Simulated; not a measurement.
# La2O4V, PBE: a self-consistent calculation at fixed positions

Program: an electronic-structure code (development build), plane waves with its own PAW datasets. The cell is a known structure type with other elements put in, at an estimated volume. It was generated, and needn't be a real material.

## Input

Lengths are in Å, energies in eV and positions fractional. Keys for the starting density, mixing and convergence are left out.

```yaml
crystal:
  lattice:
    - [0.0, 3.835272, 0.0]
    - [3.835272, 0.0, 0.0]
    - [1.917636, 1.917636, -6.121155]
  atoms:
    - { symbol: La, position: [0.356, 0.356, 0.288] }
    - { symbol: La, position: [0.644, 0.644, 0.712] }
    - { symbol: O, position: [0.5, 0.0, 0.0] }
    - { symbol: O, position: [0.0, 0.5, 0.0] }
    - { symbol: V, position: [0.0, 0.0, 0.0] }
    - { symbol: O, position: [0.166, 0.166, 0.668] }
    - { symbol: O, position: [0.834, 0.834, 0.332] }
kpoints:
  mp_grid: { grid: [5, 5, 3], shift: [0.5, 0.5, 0.0] }
magnetization:
  spin_polarized: false
scf:
  occupations: { method: fermi_dirac, width: 0.0146 }
  lower_state_search: "off"
hamiltonian:
  pseudopotentials: { kind: paw }
  xc: pbe
basis:
  ecutwfc: 420
```

## Result

- Free energy: -17692.2708 eV per cell, -2527.4673 eV per atom (its zero depends on the PAW datasets)
- Energy extrapolated to zero smearing: -17692.2678 eV per cell
- Valence electrons: 59
- k-points at the start of the run: 24
- Spin: not polarised

Electrons near each atom are the smooth valence density's integral over a sphere (radii in Å: La 1.40, O 0.95, V 1.40). The spheres may overlap, only waves up to 11 Å⁻¹ are summed, and the values aren't ionic charges.

| Atom | Electrons |
|---|---|
| La 1 | 8.32 |
| La 2 | 8.32 |
| O 3 | 5.79 |
| O 4 | 5.79 |
| V 5 | 13.55 |
| O 6 | 5.68 |
| O 7 | 5.68 |

Long-wave Fourier components of the smooth valence density, as its integral over the cell times exp(-iG·r), in electrons:

| h k l | d, Å | Re | Im |
|---|---|---|---|
| 0 0 1 | 6.121 | 13.2 | 0.00 |
| 0 1 0 | 3.660 | 7.79 | 0.00 |
| 0 1 1 | 3.660 | 7.79 | 0.00 |
| 1 0 0 | 3.660 | 7.79 | 0.00 |
| 1 0 1 | 3.660 | 7.79 | 0.00 |
| 0 0 2 | 3.061 | 5.39 | 0.00 |
| 0 1 2 | 2.795 | 5.82 | 0.00 |
| 0 1 -1 | 2.795 | 5.82 | 0.00 |
| 1 0 2 | 2.795 | 5.82 | 0.00 |
| 1 0 -1 | 2.795 | 5.82 | 0.00 |
| 1 1 1 | 2.712 | 14.5 | 0.00 |
| 1 -1 0 | 2.712 | 14.5 | 0.00 |
| 1 1 0 | 2.479 | -5.81 | 0.00 |
| 1 1 2 | 2.479 | -5.81 | 0.00 |

This state isn't known to be the ground state.
